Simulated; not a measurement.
# Pb2Si2, a composed functional: a self-consistent calculation at fixed positions

Program: an electronic-structure code (development build), plane waves with its own PAW datasets. The cell is a known structure type with other elements put in, at an estimated volume. It was generated, and needn't be a real material.

## Input

Lengths are in Å, energies in eV and positions fractional. Keys for the starting density, mixing and convergence are left out.

```yaml
crystal:
  lattice:
    - [0.0, 4.337447, 0.0]
    - [4.337447, 0.0, 0.0]
    - [2.168724, 2.168724, -4.981576]
  atoms:
    - { symbol: Pb, position: [0.5, 0.5, 0.0] }
    - { symbol: Pb, position: [0.25, 0.75, 0.5] }
    - { symbol: Si, position: [0.0, 0.0, 0.0] }
    - { symbol: Si, position: [0.75, 0.25, 0.5] }
kpoints:
  mp_grid: { grid: [5, 5, 4], shift: [0.0, 0.0, 0.0] }
magnetization:
  spin_polarized: false
scf:
  occupations: { method: fermi_dirac }
  lower_state_search: "off"
hamiltonian:
  pseudopotentials: { kind: paw }
  xc: { exchange: r2scan, correlation: pbe }
basis:
  ecutwfc: 500
```

## Result

- Free energy: -25113.3050 eV per cell, -6278.3263 eV per atom (its zero depends on the PAW datasets)
- Energy extrapolated to zero smearing: -25113.2762 eV per cell
- Valence electrons: 36
- k-points at the start of the run: 33
- Spin: not polarised

Electrons near each atom are the smooth valence density's integral over a sphere (radii in Å: Pb 1.40, Si 1.40). The spheres may overlap, only waves up to 11 Å⁻¹ are summed, and the values aren't ionic charges.

| Atom | Electrons |
|---|---|
| Pb 1 | 11.99 |
| Pb 2 | 11.99 |
| Si 3 | 2.92 |
| Si 4 | 2.92 |

Long-wave Fourier components of the smooth valence density, as its integral over the cell times exp(-iG·r), in electrons:

| h k l | d, Å | Re | Im |
|---|---|---|---|
| 0 1 1 | 3.977 | -7.58 | -7.58 |
| 1 0 1 | 3.977 | -7.58 | 7.58 |
| 0 1 0 | 3.977 | -7.59 | 7.59 |
| 1 0 0 | 3.977 | -7.59 | -7.59 |
| 0 1 2 | 2.637 | -5.85 | 5.85 |
| 1 0 2 | 2.637 | -5.85 | -5.85 |
| 0 1 -1 | 2.637 | -5.85 | -5.85 |
| 1 0 -1 | 2.637 | -5.85 | 5.85 |
| 1 1 0 | 2.612 | 13.9 | 0.00 |
| 1 1 2 | 2.612 | 13.9 | 0.00 |
| 1 -1 1 | 2.612 | 13.9 | 0.00 |
| 1 -1 -1 | 2.612 | 13.9 | 0.00 |
| 0 0 2 | 2.491 | 13.0 | 0.00 |
| 0 2 1 | 2.169 | 9.94 | 0.00 |

This state isn't known to be the ground state.
